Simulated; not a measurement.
# Zr2Cl12Cs4, r2SCAN: a self-consistent calculation at fixed positions

Program: an electronic-structure code (development build), plane waves with its own PAW datasets. The cell is a crystal's, with a point defect. It was generated, and needn't be a real material.

## Input

Lengths are in Å, energies in eV and positions fractional. Keys for the starting density, mixing and convergence are left out.

```yaml
crystal:
  lattice:
    - [-10.428536, 5.164226, 5.226242]
    - [5.170563, 0.010786, 5.128046]
    - [5.191373, 5.128458, -0.010023]
  atoms:
    - { symbol: Zr, position: [0.011904, 0.005296, 0.990086] }
    - { symbol: Cl, position: [0.51309, 0.586574, 0.455584] }
    - { symbol: Cs, position: [0.131963, 0.367091, 0.395711] }
    - { symbol: Cs, position: [0.638952, 0.863339, 0.893022] }
    - { symbol: Cs, position: [0.371107, 0.125336, 0.11984] }
    - { symbol: Cs, position: [0.856569, 0.620374, 0.647381] }
    - { symbol: Cl, position: [0.364859, 0.598794, 0.63419] }
    - { symbol: Cl, position: [0.89314, 0.121755, 0.080073] }
    - { symbol: Cl, position: [0.11159, 0.857685, 0.342017] }
    - { symbol: Cl, position: [0.599645, 0.342428, 0.846058] }
    - { symbol: Cl, position: [0.108727, 0.899014, 0.861499] }
    - { symbol: Zr, position: [0.607257, 0.379388, 0.355594] }
    - { symbol: Cl, position: [0.393294, 0.649981, 0.140053] }
    - { symbol: Cl, position: [0.879229, 0.112097, 0.628436] }
    - { symbol: Cl, position: [0.103574, 0.341765, 0.889275] }
    - { symbol: Cl, position: [0.631743, 0.902117, 0.366189] }
    - { symbol: Cl, position: [0.403453, 0.15007, 0.623784] }
    - { symbol: Cl, position: [0.888865, 0.687864, 0.10121] }
kpoints:
  mp_grid: { grid: [2, 3, 3], shift: [0.5, 0.5, 0.0] }
magnetization:
  spin_polarized: false
scf:
  occupations: { method: fermi_dirac, width: 0.0104 }
  lower_state_search: "off"
hamiltonian:
  pseudopotentials: { kind: paw }
  xc: r2scan
basis:
  ecutwfc: 500
```

## Result

- Free energy: -44158.6307 eV per cell, -2453.2573 eV per atom (its zero depends on the PAW datasets)
- Energy extrapolated to zero smearing: -44158.6288 eV per cell
- Valence electrons: 144
- k-points at the start of the run: 9
- Spin: not polarised

Electrons near each atom are the smooth valence density's integral over a sphere (radii in Å: Zr 1.40, Cl 1.28, Cs 1.40). The spheres may overlap, only waves up to 11 Å⁻¹ are summed, and the values aren't ionic charges.

| Atom | Electrons |
|---|---|
| Zr 1 | 10.61 |
| Cl 2 | 6.23 |
| Cs 3 | 6.68 |
| Cs 4 | 6.68 |
| Cs 5 | 6.68 |
| Cs 6 | 6.68 |
| Cl 7 | 6.20 |
| Cl 8 | 6.37 |
| Cl 9 | 6.32 |
| Cl 10 | 6.15 |
| Cl 11 | 6.38 |
| Zr 12 | 9.74 |
| Cl 13 | 6.16 |
| Cl 14 | 6.27 |
| Cl 15 | 6.38 |
| Cl 16 | 6.22 |
| Cl 17 | 6.15 |
| Cl 18 | 6.37 |

Long-wave Fourier components of the smooth valence density, as the integral over the cell of the density times exp(-iG·r), in electrons:

| h k l | d, Å | Re | Im |
|---|---|---|---|
| 1 0 0 | 11.999 | 1.20 | 3.58 |
| 1 -1 -1 | 6.239 | 8.46 | -0.92 |
| 0 0 1 | 6.192 | 4.83 | -1.57 |
| 0 1 0 | 6.192 | 6.23 | -1.33 |
| 2 0 0 | 6.000 | 24.3 | -5.41 |
| 1 0 -1 | 5.963 | 21.2 | -6.80 |
| 0 1 1 | 5.949 | 24.8 | 2.63 |
| 1 -1 0 | 5.932 | 22.5 | -0.85 |
| 2 -1 -1 | 5.197 | 11.0 | -4.07 |
| 1 1 0 | 5.155 | 16.0 | 1.90 |
| 1 0 1 | 5.135 | 16.8 | 4.66 |
| 2 0 -1 | 4.764 | 12.6 | 4.88 |
| 2 -1 0 | 4.732 | 8.47 | 3.45 |
| 1 1 1 | 4.729 | 1.78 | -4.15 |

This state isn't known to be the ground state.
